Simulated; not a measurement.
# Ir4B4Ba2, PBE: a self-consistent calculation at fixed positions

Program: an electronic-structure code (development build), plane waves with its own PAW datasets. The cell is a slab in vacuum. It was generated, and needn't be a real material.

## Input

Lengths are in Å, energies in eV and positions fractional. Keys for the starting density, mixing and convergence are left out.

```yaml
crystal:
  lattice:
    - [3.908199, 0.0, 0.0]
    - [0.008889, 3.824785, 0.0]
    - [0.0, 0.0, 21.469096]
  atoms:
    - { symbol: Ir, position: [0.932498, 0.421308, 0.101975] }
    - { symbol: Ir, position: [0.549283, 0.044173, 0.350782] }
    - { symbol: Ir, position: [0.400311, 0.881146, 0.085041] }
    - { symbol: Ir, position: [0.010105, 0.499494, 0.358177] }
    - { symbol: B, position: [0.409578, 0.411488, 0.036059] }
    - { symbol: B, position: [0.977694, 0.976035, 0.296554] }
    - { symbol: B, position: [0.955615, 0.999322, 0.157487] }
    - { symbol: B, position: [0.497977, 0.490473, 0.424334] }
    - { symbol: Ba, position: [0.570288, 0.476523, 0.231027] }
    - { symbol: Ba, position: [0.031267, 0.013339, 0.486113] }
kpoints:
  mp_grid: { grid: [5, 5, 1], shift: [0.0, 0.0, 0.0] }
magnetization:
  spin_polarized: false
scf:
  occupations: { method: fermi_dirac }
  lower_state_search: "off"
hamiltonian:
  pseudopotentials: { kind: paw }
  xc: pbe
basis:
  ecutwfc: 420
```

## Result

- Free energy: -60261.0681 eV per cell, -6026.1068 eV per atom (its zero depends on the PAW datasets)
- Energy extrapolated to zero smearing: -60260.9605 eV per cell
- Valence electrons: 100
- k-points at the start of the run: 13
- Spin: not polarised

Electrons near each atom are the smooth valence density's integral over a sphere (radii in Å: Ir 1.40, B 1.15, Ba 1.40). The spheres may overlap, only waves up to 11 Å⁻¹ are summed, and the values aren't ionic charges.

| Atom | Electrons |
|---|---|
| Ir 1 | 16.10 |
| Ir 2 | 16.15 |
| Ir 3 | 16.01 |
| Ir 4 | 16.07 |
| B 5 | 2.60 |
| B 6 | 2.81 |
| B 7 | 2.72 |
| B 8 | 2.53 |
| Ba 9 | 7.52 |
| Ba 10 | 7.43 |

Long-wave Fourier components of the smooth valence density, as its integral over the cell times exp(-iG·r), in electrons:

| h k l | d, Å | Re | Im |
|---|---|---|---|
| 0 0 1 | 21.469 | -0.04 | -63.1 |
| 0 0 2 | 10.735 | 4.98 | 1.23 |
| 0 0 3 | 7.156 | 13.0 | -39.3 |
| 0 0 4 | 5.367 | -31.5 | -28.0 |
| 0 0 5 | 4.294 | -22.0 | 11.6 |
| 1 0 0 | 3.908 | 2.34 | 1.89 |
| 1 0 1 | 3.845 | -0.71 | -2.98 |
| 1 0 -1 | 3.845 | -9.27 | -3.61 |
| 0 1 0 | 3.825 | -1.98 | -2.74 |
| 0 1 1 | 3.765 | -7.43 | 8.06 |
| 0 1 -1 | 3.765 | -2.06 | -0.31 |
| 1 0 2 | 3.672 | 0.03 | -7.67 |
| 1 0 -2 | 3.672 | 7.11 | -6.26 |
| 0 1 2 | 3.603 | 8.94 | 4.58 |

This state isn't known to be the ground state.
